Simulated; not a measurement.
# B7, a composed functional: a self-consistent calculation at fixed positions

Program: an electronic-structure code (development build), plane waves with its own PAW datasets. The cell is a known structure type with other elements put in, then strained and with its atoms displaced. It was generated, and needn't be a real material.

## Input

Lengths are in Å, energies in eV and positions fractional. Keys for the starting density, mixing and convergence are left out.

```yaml
crystal:
  lattice:
    - [3.868527, -0.050238, 0.001838]
    - [-0.050238, 3.878001, 0.054551]
    - [0.001838, 0.054551, 3.864951]
  atoms:
    - { symbol: B, position: [0.214704, 0.504914, 0.518672] }
    - { symbol: B, position: [0.459699, 0.219428, 0.51343] }
    - { symbol: B, position: [0.756643, 0.483015, 0.512036] }
    - { symbol: B, position: [0.49338, 0.805445, 0.491352] }
    - { symbol: B, position: [0.491282, 0.499634, 0.185877] }
    - { symbol: B, position: [0.524615, 0.493028, 0.817471] }
    - { symbol: B, position: [0.970057, 0.996128, 0.028241] }
kpoints:
  mp_grid: { grid: [5, 5, 5], shift: [0.0, 0.0, 0.5] }
magnetization:
  spin_polarized: false
scf:
  occupations: { method: methfessel_paxton, width: 0.2993 }
  lower_state_search: "off"
hamiltonian:
  pseudopotentials: { kind: paw }
  xc:
    exchange: { pbe: { weight: 1.0, kappa: 1.064, mu: 0.1821 } }
    correlation: { pbe: { weight: 1.0, beta: 0.0449 } }
basis:
  ecutwfc: 420
```

## Result

- Free energy: -1078.7510 eV per cell, -154.1073 eV per atom (its zero depends on the PAW datasets)
- Energy extrapolated to zero smearing: -1078.7515 eV per cell
- Valence electrons: 21
- k-points at the start of the run: 63
- Spin: not polarised

Electrons near each atom are the smooth valence density's integral over a sphere (radii in Å: B 1.15). The spheres may overlap, only waves up to 11 Å⁻¹ are summed, and the values aren't ionic charges.

| Atom | Electrons |
|---|---|
| B 1 | 4.01 |
| B 2 | 4.32 |
| B 3 | 4.14 |
| B 4 | 3.89 |
| B 5 | 4.08 |
| B 6 | 4.27 |
| B 7 | 1.90 |

Long-wave Fourier components of the smooth valence density, as its integral over the cell times exp(-iG·r), in electrons:

| h k l | d, Å | Re | Im |
|---|---|---|---|
| 0 1 0 | 3.876 | -5.03 | -0.32 |
| 1 0 0 | 3.868 | -5.61 | -0.04 |
| 0 0 1 | 3.864 | -4.54 | 0.16 |
| 0 1 1 | 2.776 | 1.95 | -0.23 |
| 1 -1 0 | 2.774 | 2.69 | -0.25 |
| 1 0 1 | 2.736 | 1.97 | 0.43 |
| 1 0 -1 | 2.731 | 2.26 | 0.73 |
| 1 1 0 | 2.703 | 2.40 | 0.05 |
| 0 1 -1 | 2.699 | 1.40 | 0.58 |
| 1 -1 -1 | 2.274 | 1.53 | 0.27 |
| 1 1 1 | 2.237 | 1.90 | -0.01 |
| 1 -1 1 | 2.233 | 2.04 | 0.09 |
| 1 1 -1 | 2.193 | 1.73 | 0.16 |
| 0 2 0 | 1.938 | 1.58 | 0.31 |

This state isn't known to be the ground state.
